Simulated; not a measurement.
# DyAu2Si2, PBE: a self-consistent calculation at fixed positions

Program: an electronic-structure code (development build), plane waves with its own PAW datasets. The cell is a known structure type with other elements put in, then strained and with its atoms displaced. It was generated, and needn't be a real material.

## Input

Lengths are in Å, energies in eV and positions fractional. Keys for the starting density, mixing and convergence are left out.

```yaml
crystal:
  lattice:
    - [-0.006792, 4.443096, -0.011364]
    - [4.361346, -0.006792, 0.026436]
    - [2.146619, 2.231331, -5.042814]
  atoms:
    - { symbol: Dy, position: [0.939584, 0.001872, 0.984885] }
    - { symbol: Au, position: [0.817951, 0.330646, 0.491668] }
    - { symbol: Au, position: [0.312415, 0.808363, 0.442363] }
    - { symbol: Si, position: [0.433931, 0.355748, 0.305812] }
    - { symbol: Si, position: [0.642399, 0.682416, 0.685753] }
kpoints:
  mp_grid: { grid: [5, 5, 4], shift: [0.5, 0.0, 0.0] }
magnetization:
  spin_polarized: false
scf:
  occupations: { method: fermi_dirac }
  lower_state_search: "off"
hamiltonian:
  pseudopotentials: { kind: paw }
  xc: pbe
basis:
  ecutwfc: 420
```

## Result

- Free energy: -38172.5796 eV per cell, -7634.5159 eV per atom (its zero depends on the PAW datasets)
- Energy extrapolated to zero smearing: -38172.1714 eV per cell
- Valence electrons: 66
- k-points at the start of the run: 51
- Spin: not polarised

Electrons near each atom are the smooth valence density's integral over a sphere (radii in Å: Dy 1.40, Au 1.40, Si 1.40). The spheres may overlap, only waves up to 11 Å⁻¹ are summed, and the values aren't ionic charges.

| Atom | Electrons |
|---|---|
| Dy 1 | 17.86 |
| Au 2 | 18.29 |
| Au 3 | 18.31 |
| Si 4 | 3.96 |
| Si 5 | 3.70 |

Long-wave Fourier components of the smooth valence density, as its integral over the cell times exp(-iG·r), in electrons:

| h k l | d, Å | Re | Im |
|---|---|---|---|
| 0 0 1 | 5.050 | -16.0 | -4.93 |
| 1 0 1 | 4.075 | 7.52 | 8.21 |
| 1 0 0 | 4.059 | 11.3 | 6.23 |
| 0 1 0 | 4.022 | 11.2 | 0.94 |
| 0 1 1 | 3.986 | 18.7 | 0.04 |
| 1 -1 0 | 3.117 | -9.94 | 4.02 |
| 1 1 1 | 3.108 | -5.05 | 19.1 |
| 1 0 2 | 2.690 | 18.0 | 6.02 |
| 0 1 -1 | 2.681 | 11.5 | -0.34 |
| 1 0 -1 | 2.677 | 14.7 | 1.26 |
| 1 -1 1 | 2.667 | 29.4 | 10.4 |
| 1 1 0 | 2.653 | 24.2 | -11.3 |
| 0 1 2 | 2.650 | 4.94 | 2.13 |
| 1 1 2 | 2.641 | 26.2 | -1.68 |

This state isn't known to be the ground state.
